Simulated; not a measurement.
# Se3Ga4S, a composed functional: a self-consistent calculation at fixed positions

Program: an electronic-structure code (development build), plane waves with its own PAW datasets. The cell is a crystal's, with a point defect. It was generated, and needn't be a real material.

## Input

Lengths are in Å, energies in eV and positions fractional. Keys for the starting density, mixing and convergence are left out.

```yaml
crystal:
  lattice:
    - [1.794243, 3.157692, -0.012443]
    - [-1.784833, 3.15226, 0.009357]
    - [-0.092713, -0.007578, 15.336773]
  atoms:
    - { symbol: Se, position: [0.735844, 0.636795, 0.160982] }
    - { symbol: Se, position: [0.64721, 0.701889, 0.860691] }
    - { symbol: Ga, position: [0.3185, 0.384668, 0.435963] }
    - { symbol: Ga, position: [0.306935, 0.381238, 0.596632] }
    - { symbol: Ga, position: [0.992408, 0.040964, 0.076923] }
    - { symbol: Ga, position: [0.036173, 0.028166, 0.899058] }
    - { symbol: S, position: [0.02736, 0.969993, 0.324347] }
    - { symbol: Se, position: [0.957307, 0.97421, 0.64284] }
kpoints:
  mp_grid: { grid: [6, 6, 2], shift: [0.5, 0.5, 0.5] }
magnetization:
  spin_polarized: false
scf:
  occupations: { method: gaussian, width: 0.0113 }
  lower_state_search: "off"
hamiltonian:
  pseudopotentials: { kind: paw }
  xc: { exchange: r2scan, correlation: pbesol }
total_charge: 1
basis:
  ecutwfc: 500
```

## Result

- Free energy: -32549.9116 eV per cell, -4068.7390 eV per atom (its zero depends on the PAW datasets)
- Energy extrapolated to zero smearing: -32549.9115 eV per cell
- Valence electrons: 105
- k-points at the start of the run: 36
- Spin: not polarised

Electrons near each atom are the smooth valence density's integral over a sphere (radii in Å: Se 1.40, Ga 1.40, S 1.32). The spheres may overlap, only waves up to 11 Å⁻¹ are summed, and the values aren't ionic charges.

| Atom | Electrons |
|---|---|
| Se 1 | 15.04 |
| Se 2 | 15.65 |
| Ga 3 | 11.73 |
| Ga 4 | 12.87 |
| Ga 5 | 12.05 |
| Ga 6 | 12.80 |
| S 7 | 5.01 |
| Se 8 | 15.67 |

Long-wave Fourier components of the smooth valence density, as its integral over the cell times exp(-iG·r), in electrons:

| h k l | d, Å | Re | Im |
|---|---|---|---|
| 0 0 1 | 15.336 | 5.35 | 9.67 |
| 0 0 2 | 7.668 | 7.34 | -10.1 |
| 0 0 3 | 5.112 | -12.2 | 11.8 |
| 0 0 4 | 3.834 | -51.3 | 6.99 |
| 1 1 0 | 3.155 | 10.1 | -0.57 |
| 1 0 0 | 3.117 | 17.0 | 3.85 |
| 0 1 0 | 3.109 | 7.56 | 5.12 |
| 1 1 -1 | 3.091 | 7.86 | -39.8 |
| 1 1 1 | 3.090 | 0.78 | -25.8 |
| 0 0 5 | 3.067 | -2.43 | -22.2 |
| 1 0 -1 | 3.061 | 5.97 | 21.0 |
| 0 1 1 | 3.053 | 12.0 | 27.2 |
| 1 0 1 | 3.048 | 11.6 | 25.8 |
| 0 1 -1 | 3.041 | 13.9 | 7.34 |

This state isn't known to be the ground state.
